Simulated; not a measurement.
# C, PBE: a self-consistent calculation at fixed positions

Program: an electronic-structure code (development build), plane waves with its own PAW datasets. The system is an isolated atom, molecule or cluster in a periodic box.

## Input

Lengths are in Å, energies in eV and positions fractional. Keys for the starting density, mixing and convergence are left out.

```yaml
crystal:
  lattice:
    - [6.899952, 0.0, 0.0]
    - [0.0, 5.494157, 0.0]
    - [0.0, 0.0, 8.573811]
  atoms:
    - { symbol: C, position: [0.366149, 0.532602, 0.139648] }
kpoints:
  mp_grid: { grid: [1, 1, 1], shift: [0.0, 0.0, 0.0] }
magnetization:
  spin_polarized: false
scf:
  occupations: { method: fermi_dirac }
  lower_state_search: "off"
hamiltonian:
  pseudopotentials: { kind: paw }
  xc: pbe
basis:
  ecutwfc: 420
```

## Result

- Free energy: -242.0631 eV per cell, -242.0631 eV per atom (its zero depends on the PAW datasets)
- Energy extrapolated to zero smearing: -241.8727 eV per cell
- Valence electrons: 4
- k-points at the start of the run: 1
- Spin: not polarised

Electrons near each atom are the smooth valence density's integral over a sphere (radii in Å: C 1.06). The spheres may overlap, only waves up to 11 Å⁻¹ are summed, and the values aren't ionic charges.

| Atom | Electrons |
|---|---|
| C 1 | 2.86 |

Long-wave Fourier components of the smooth valence density, as its integral over the cell times exp(-iG·r), in electrons:

| h k l | d, Å | Re | Im |
|---|---|---|---|
| 0 0 1 | 8.574 | 2.33 | -2.81 |
| 1 0 0 | 6.900 | -2.33 | -2.60 |
| 0 1 0 | 5.494 | -3.20 | 0.66 |
| 1 0 1 | 5.375 | -3.20 | 0.12 |
| 1 0 -1 | 5.375 | 0.47 | -3.17 |
| 0 1 1 | 4.626 | -1.41 | 2.65 |
| 0 1 -1 | 4.626 | -2.35 | -1.87 |
| 1 1 0 | 4.298 | 2.32 | 1.71 |
| 1 -1 0 | 4.298 | 1.44 | 2.49 |
| 0 0 2 | 4.287 | -0.52 | -2.79 |
| 1 1 1 | 3.842 | 2.58 | -0.64 |
| 1 1 -1 | 3.842 | 0.15 | 2.65 |
| 1 -1 1 | 3.842 | 2.62 | 0.45 |
| 1 -1 -1 | 3.842 | -0.92 | 2.49 |

This state isn't known to be the ground state.
